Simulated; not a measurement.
# Ge2Ag2Cr, a composed functional: a self-consistent calculation at fixed positions

Program: an electronic-structure code (development build), plane waves with its own PAW datasets. The cell is a known structure type with other elements put in, at an estimated volume. It was generated, and needn't be a real material.

## Input

Lengths are in Å, energies in eV and positions fractional. Keys for the starting density, mixing and convergence are left out.

```yaml
crystal:
  lattice:
    - [0.0, 4.157051, 0.0]
    - [4.157051, 0.0, 0.0]
    - [2.078525, 2.078525, -4.851405]
  atoms:
    - { symbol: Ge, position: [0.38, 0.38, 0.24] }
    - { symbol: Ge, position: [0.62, 0.62, 0.76] }
    - { symbol: Ag, position: [0.75, 0.25, 0.5] }
    - { symbol: Ag, position: [0.25, 0.75, 0.5] }
    - { symbol: Cr, position: [0.0, 0.0, 0.0], spin: 3.0 }
kpoints:
  mp_grid: { grid: [3, 3, 2], shift: [0, 0, 0] }
magnetization:
  spin_polarized: true
scf:
  occupations: { method: fermi_dirac, width: 0.0989 }
hamiltonian:
  pseudopotentials: { kind: paw }
  xc:
    exchange: pbe
    correlation: pbe
    exx: { coeff: 0.143, omega: 0.305 }
basis:
  ecutwfc: 420
```

## Result

The hybrid ran on the mesh above. Its free energy and density were then corrected to a 5×5×4 mesh, by adding the change that a PBE run showed between the two meshes.

- Free energy: -27150.0474 eV per cell, -5430.0095 eV per atom (its zero depends on the PAW datasets)
- Valence electrons: 80
- k-points at the start of the run: 8
- Spin: collinear
- Total spin moment of the cell: about 3.9 μB

Electrons near each atom are the smooth valence density's integral over a sphere (radii in Å: Ge 1.40, Ag 1.40, Cr 1.40). The spheres may overlap, only waves up to 11 Å⁻¹ are summed, and the values aren't ionic charges. The spin moments are the program's own, from other spheres that don't overlap.

| Atom | Electrons | Spin moment, μB |
|---|---|---|
| Ge 1 | 13.43 | -0.06 |
| Ge 2 | 13.43 | -0.06 |
| Ag 3 | 18.58 | -0.03 |
| Ag 4 | 18.58 | -0.03 |
| Cr 5 | 12.85 | 4.10 |

Long-wave Fourier components of the smooth valence density, as its integral over the cell times exp(-iG·r), in electrons:

| h k l | d, Å | Re | Im |
|---|---|---|---|
| 0 0 1 | 4.851 | -18.8 | 0.00 |
| 0 1 0 | 3.821 | -5.19 | 0.00 |
| 0 1 1 | 3.821 | -5.20 | 0.00 |
| 1 0 0 | 3.821 | -5.19 | 0.00 |
| 1 0 1 | 3.821 | -5.20 | 0.00 |
| 1 1 1 | 2.939 | 3.52 | 0.00 |
| 1 -1 0 | 2.939 | 3.53 | 0.00 |
| 0 1 2 | 2.553 | 19.5 | 0.00 |
| 0 1 -1 | 2.553 | 19.5 | 0.00 |
| 1 0 2 | 2.553 | 19.5 | 0.00 |
| 1 0 -1 | 2.553 | 19.5 | 0.00 |
| 1 1 0 | 2.514 | 31.1 | 0.00 |
| 1 1 2 | 2.514 | 31.1 | 0.00 |
| 1 -1 1 | 2.514 | 31.1 | 0.00 |

This state isn't known to be the ground state.
